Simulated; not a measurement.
# Sn2F6, PBE: a self-consistent calculation at fixed positions

Program: an electronic-structure code (development build), plane waves with its own PAW datasets. The cell is a known structure type with other elements put in, then strained and with its atoms displaced. It was generated, and needn't be a real material.

## Input

Lengths are in Å, energies in eV and positions fractional. Keys for the starting density, mixing and convergence are left out.

```yaml
crystal:
  lattice:
    - [5.442608, 0.018451, -0.015883]
    - [-2.705325, 4.74767, 0.002157]
    - [-2.730047, 1.570489, 4.820536]
  atoms:
    - { symbol: Sn, position: [0.015646, 0.003175, 0.002514] }
    - { symbol: Sn, position: [0.497193, 0.490101, 0.501339] }
    - { symbol: F, position: [0.849912, 0.740097, 0.755277] }
    - { symbol: F, position: [0.254682, 0.347044, 0.764327] }
    - { symbol: F, position: [0.638917, 0.142887, 0.747606] }
    - { symbol: F, position: [0.128948, 0.240758, 0.249704] }
    - { symbol: F, position: [0.758674, 0.650555, 0.244809] }
    - { symbol: F, position: [0.358859, 0.873166, 0.247026] }
kpoints:
  mp_grid: { grid: [4, 4, 4], shift: [0.5, 0.5, 0.5] }
magnetization:
  spin_polarized: false
scf:
  occupations: { method: fermi_dirac }
  lower_state_search: "off"
hamiltonian:
  pseudopotentials: { kind: paw }
  xc: pbe
basis:
  ecutwfc: 420
```

## Result

- Free energy: -16899.4763 eV per cell, -2112.4345 eV per atom (its zero depends on the PAW datasets)
- Energy extrapolated to zero smearing: -16899.4588 eV per cell
- Valence electrons: 70
- k-points at the start of the run: 32
- Spin: not polarised

Electrons near each atom are the smooth valence density's integral over a sphere (radii in Å: Sn 1.40, F 0.96). The spheres may overlap, only waves up to 11 Å⁻¹ are summed, and the values aren't ionic charges.

| Atom | Electrons |
|---|---|
| Sn 1 | 12.60 |
| Sn 2 | 12.47 |
| F 3 | 6.74 |
| F 4 | 6.76 |
| F 5 | 6.74 |
| F 6 | 6.74 |
| F 7 | 6.73 |
| F 8 | 6.76 |

Long-wave Fourier components of the smooth valence density, as its integral over the cell times exp(-iG·r), in electrons:

| h k l | d, Å | Re | Im |
|---|---|---|---|
| 0 0 1 | 4.814 | 0.97 | -0.13 |
| 0 1 0 | 4.521 | 0.97 | -1.30 |
| 1 0 0 | 4.494 | 0.06 | -0.69 |
| 1 -1 -1 | 4.483 | 0.42 | -0.58 |
| 1 0 -1 | 3.973 | 26.1 | 0.32 |
| 0 1 1 | 3.968 | 25.8 | -0.86 |
| 1 -1 0 | 3.938 | 26.3 | -2.30 |
| 0 1 -1 | 2.879 | 9.16 | 1.51 |
| 1 -1 -2 | 2.871 | 10.0 | -0.72 |
| 1 0 1 | 2.863 | 9.79 | -2.14 |
| 1 1 0 | 2.748 | 0.06 | -1.07 |
| 1 -2 -1 | 2.732 | 2.02 | -1.50 |
| 2 -1 -1 | 2.721 | 0.80 | -1.03 |
| 1 0 -2 | 2.473 | -1.05 | -1.44 |

This state isn't known to be the ground state.
